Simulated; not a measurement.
# KSb, a composed functional: a self-consistent calculation at fixed positions

Program: an electronic-structure code (development build), plane waves with its own PAW datasets. The cell is a known structure type with other elements put in, at an estimated volume. It was generated, and needn't be a real material.

## Input

Lengths are in Å, energies in eV and positions fractional. Keys for the starting density, mixing and convergence are left out.

```yaml
crystal:
  lattice:
    - [0.0, 3.337466, 3.337466]
    - [3.337466, 0.0, 3.337466]
    - [3.337466, 3.337466, 0.0]
  atoms:
    - { symbol: K, position: [0.0, 0.0, 0.0] }
    - { symbol: Sb, position: [0.25, 0.25, 0.25] }
kpoints:
  mp_grid: { grid: [5, 5, 5], shift: [0.0, 0.0, 0.0] }
magnetization:
  spin_polarized: false
scf:
  occupations: { method: gaussian, width: 0.1072 }
  lower_state_search: "off"
hamiltonian:
  pseudopotentials: { kind: paw }
  xc:
    exchange: { pbe: { weight: 1.0, kappa: 0.99, mu: 0.2395 } }
    correlation: pbe
basis:
  ecutwfc: 420
```

## Result

- Free energy: -8047.3220 eV per cell, -4023.6610 eV per atom (its zero depends on the PAW datasets)
- Energy extrapolated to zero smearing: -8047.2984 eV per cell
- Valence electrons: 24
- k-points at the start of the run: 10
- Spin: not polarised

Electrons near each atom are the smooth valence density's integral over a sphere (radii in Å: K 1.40, Sb 1.40). The spheres may overlap, only waves up to 11 Å⁻¹ are summed, and the values aren't ionic charges.

| Atom | Electrons |
|---|---|
| K 1 | 8.05 |
| Sb 2 | 13.09 |

Long-wave Fourier components of the smooth valence density, as its integral over the cell times exp(-iG·r), in electrons:

| h k l | d, Å | Re | Im |
|---|---|---|---|
| 0 0 1 | 3.854 | 6.03 | -10.6 |
| 0 1 0 | 3.854 | 6.03 | -10.6 |
| 1 0 0 | 3.854 | 6.03 | -10.6 |
| 1 1 1 | 3.854 | 6.03 | 10.6 |
| 0 1 1 | 3.337 | -4.09 | 0.00 |
| 1 0 1 | 3.337 | -4.09 | 0.00 |
| 1 1 0 | 3.337 | -4.09 | 0.00 |
| 0 1 -1 | 2.360 | 10.9 | 0.00 |
| 1 0 -1 | 2.360 | 10.9 | 0.00 |
| 1 1 2 | 2.360 | 10.9 | 0.00 |
| 1 2 1 | 2.360 | 10.9 | 0.00 |
| 1 -1 0 | 2.360 | 10.9 | 0.00 |
| 2 1 1 | 2.360 | 10.9 | 0.00 |
| 0 1 2 | 2.013 | 2.99 | 5.88 |

This state isn't known to be the ground state.
